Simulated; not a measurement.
# Nd2F2S2, r2SCAN: a self-consistent calculation at fixed positions

Program: an electronic-structure code (development build), plane waves with its own PAW datasets. The cell is a slab in vacuum. It was generated, and needn't be a real material.

## Input

Lengths are in Å, energies in eV and positions fractional. Keys for the starting density, mixing and convergence are left out.

```yaml
crystal:
  lattice:
    - [3.834991, 0.0, 0.0]
    - [0.08641, -6.636205, 0.0]
    - [0.0, 0.0, 14.066797]
  atoms:
    - { symbol: Nd, position: [0.158968, 0.260036, 0.056429], spin: 1.5 }
    - { symbol: Nd, position: [0.822528, 0.800244, 0.19579], spin: 1.5 }
    - { symbol: F, position: [0.823263, 0.034719, 0.063511] }
    - { symbol: F, position: [0.197495, 0.015413, 0.216094] }
    - { symbol: S, position: [0.193886, 0.647095, 0.063437] }
    - { symbol: S, position: [0.777909, 0.354492, 0.22007] }
kpoints:
  mp_grid: { grid: [5, 3, 1], shift: [0.5, 0.5, 0.0] }
magnetization:
  spin_polarized: true
scf:
  occupations: { method: fermi_dirac, width: 0.019 }
hamiltonian:
  pseudopotentials: { kind: paw }
  xc: r2scan
basis:
  ecutwfc: 500
```

## Result

- Free energy: -18129.9836 eV per cell, -3021.6639 eV per atom (its zero depends on the PAW datasets)
- Energy extrapolated to zero smearing: -18129.9836 eV per cell
- Valence electrons: 54
- k-points at the start of the run: 8
- Spin: collinear
- Total spin moment of the cell: about 6.0 μB

Electrons near each atom are the smooth valence density's integral over a sphere (radii in Å: Nd 1.40, F 0.96, S 1.32). The spheres may overlap, only waves up to 11 Å⁻¹ are summed, and the values aren't ionic charges. The spin moments are the program's own, from other spheres that don't overlap.

| Atom | Electrons | Spin moment, μB |
|---|---|---|
| Nd 1 | 11.71 | 2.85 |
| Nd 2 | 11.60 | 2.87 |
| F 3 | 6.82 | -0.01 |
| F 4 | 6.76 | -0.01 |
| S 5 | 5.44 | -0.09 |
| S 6 | 5.22 | -0.15 |

Long-wave Fourier components of the smooth valence density, as the integral over the cell of the density times exp(-iG·r), in electrons:

| h k l | d, Å | Re | Im |
|---|---|---|---|
| 0 0 1 | 14.067 | 31.3 | -34.8 |
| 0 0 2 | 7.033 | -2.92 | -28.6 |
| 0 1 0 | 6.636 | 9.49 | -2.63 |
| 0 1 1 | 6.002 | 6.57 | -12.6 |
| 0 1 -1 | 6.002 | 2.24 | 2.63 |
| 0 1 2 | 4.827 | -4.12 | -14.7 |
| 0 1 -2 | 4.827 | -3.13 | -3.40 |
| 0 0 3 | 4.689 | -5.93 | -4.78 |
| 1 0 0 | 3.835 | 14.9 | 0.27 |
| 0 1 3 | 3.829 | -10.6 | -6.99 |
| 0 1 -3 | 3.829 | 3.61 | -9.81 |
| 1 0 1 | 3.700 | 12.7 | -11.7 |
| 1 0 -1 | 3.700 | 6.38 | 6.29 |
| 0 0 4 | 3.517 | 8.90 | -2.59 |

This state isn't known to be the ground state. An open f shell has many self-consistent states, and a run often ends in a higher one.
